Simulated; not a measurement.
# Os, PBE: a self-consistent calculation at fixed positions

Program: an electronic-structure code (development build), plane waves with its own PAW datasets. The cell is a known structure type with other elements put in, then strained and with its atoms displaced. It was generated, and needn't be a real material.

## Input

Lengths are in Å, energies in eV and positions fractional. Keys for the starting density, mixing and convergence are left out.

```yaml
crystal:
  lattice:
    - [0.063897, 1.85924, 1.878723]
    - [1.87894, 0.041463, 1.901157]
    - [1.907736, 1.91047, 0.012667]
  atoms:
    - { symbol: Os, position: [0.996516, 0.005895, 0.031143] }
kpoints:
  mp_grid: { grid: [8, 8, 8], shift: [0.5, 0.5, 0.0] }
magnetization:
  spin_polarized: false
scf:
  occupations: { method: fermi_dirac }
  lower_state_search: "off"
hamiltonian:
  pseudopotentials: { kind: paw }
  xc: pbe
basis:
  ecutwfc: 420
```

## Result

- Free energy: -11384.1922 eV per cell, -11384.1922 eV per atom (its zero depends on the PAW datasets)
- Energy extrapolated to zero smearing: -11384.1785 eV per cell
- Valence electrons: 16
- k-points at the start of the run: 256
- Spin: not polarised

Electrons near each atom are the smooth valence density's integral over a sphere (radii in Å: Os 1.40). The spheres may overlap, only waves up to 11 Å⁻¹ are summed, and the values aren't ionic charges.

| Atom | Electrons |
|---|---|
| Os 1 | 15.49 |

Long-wave Fourier components of the smooth valence density, as its integral over the cell times exp(-iG·r), in electrons:

| h k l | d, Å | Re | Im |
|---|---|---|---|
| 1 1 1 | 2.204 | 5.89 | -1.26 |
| 0 0 1 | 2.185 | 5.81 | -1.15 |
| 0 1 0 | 2.139 | 5.71 | -0.21 |
| 1 0 0 | 2.105 | 5.55 | 0.12 |
| 1 1 0 | 1.883 | 4.51 | -0.07 |
| 1 0 1 | 1.862 | 4.33 | -0.76 |
| 0 1 1 | 1.859 | 4.27 | -1.01 |
| 1 1 2 | 1.350 | 1.68 | -0.72 |
| 1 2 1 | 1.336 | 1.70 | -0.43 |
| 0 1 -1 | 1.328 | 1.69 | 0.27 |
| 2 1 1 | 1.320 | 1.64 | -0.31 |
| 1 0 -1 | 1.311 | 1.58 | 0.35 |
| 1 -1 0 | 1.284 | 1.50 | 0.09 |
| 1 2 2 | 1.144 | 0.75 | -0.36 |

This state isn't known to be the ground state.
